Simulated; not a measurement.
# VB2, r2SCAN: a self-consistent calculation at fixed positions

Program: an electronic-structure code (development build), plane waves with its own PAW datasets. The cell is a known structure type with other elements put in, then strained and with its atoms displaced. It was generated, and needn't be a real material.

## Input

Lengths are in Å, energies in eV and positions fractional. Keys for the starting density, mixing and convergence are left out.

```yaml
crystal:
  lattice:
    - [1.559065, 2.527216, 0.045958]
    - [-1.540095, 2.516264, -0.013495]
    - [0.063637, 0.020062, 3.265187]
  atoms:
    - { symbol: V, position: [0.060787, 0.974258, 0.989721] }
    - { symbol: B, position: [0.279227, 0.285176, 0.438177] }
    - { symbol: B, position: [0.687814, 0.658992, 0.441149] }
kpoints:
  mp_grid: { grid: [7, 7, 6], shift: [0.5, 0.5, 0.0] }
magnetization:
  spin_polarized: false
scf:
  occupations: { method: fermi_dirac }
  lower_state_search: "off"
hamiltonian:
  pseudopotentials: { kind: paw }
  xc: r2scan
basis:
  ecutwfc: 500
```

## Result

- Free energy: -3231.2834 eV per cell, -1077.0945 eV per atom (its zero depends on the PAW datasets)
- Energy extrapolated to zero smearing: -3231.2589 eV per cell
- Valence electrons: 19
- k-points at the start of the run: 148
- Spin: not polarised

Electrons near each atom are the smooth valence density's integral over a sphere (radii in Å: V 1.40, B 1.15). The spheres may overlap, only waves up to 11 Å⁻¹ are summed, and the values aren't ionic charges.

| Atom | Electrons |
|---|---|
| V 1 | 12.70 |
| B 2 | 3.56 |
| B 3 | 3.46 |

Long-wave Fourier components of the smooth valence density, as the integral over the cell of the density times exp(-iG·r), in electrons:

| h k l | d, Å | Re | Im |
|---|---|---|---|
| 0 0 1 | 3.263 | 5.91 | -0.66 |
| 1 0 0 | 2.647 | 6.36 | -2.92 |
| 0 1 0 | 2.631 | 6.54 | 1.03 |
| 1 1 0 | 2.522 | 5.42 | -2.09 |
| 1 0 1 | 2.097 | 5.93 | -1.73 |
| 0 1 -1 | 2.075 | 6.36 | 0.50 |
| 0 1 1 | 2.022 | 5.91 | 1.50 |
| 1 0 -1 | 2.017 | 5.42 | -2.52 |
| 1 1 1 | 2.007 | 6.32 | -0.32 |
| 1 1 -1 | 1.983 | 6.26 | -1.66 |
| 0 0 2 | 1.632 | 4.44 | 0.83 |
| 1 -1 0 | 1.549 | 3.43 | -2.04 |
| 2 1 0 | 1.482 | 2.97 | -2.00 |
| 1 2 0 | 1.473 | 3.59 | -0.16 |

This state isn't known to be the ground state.
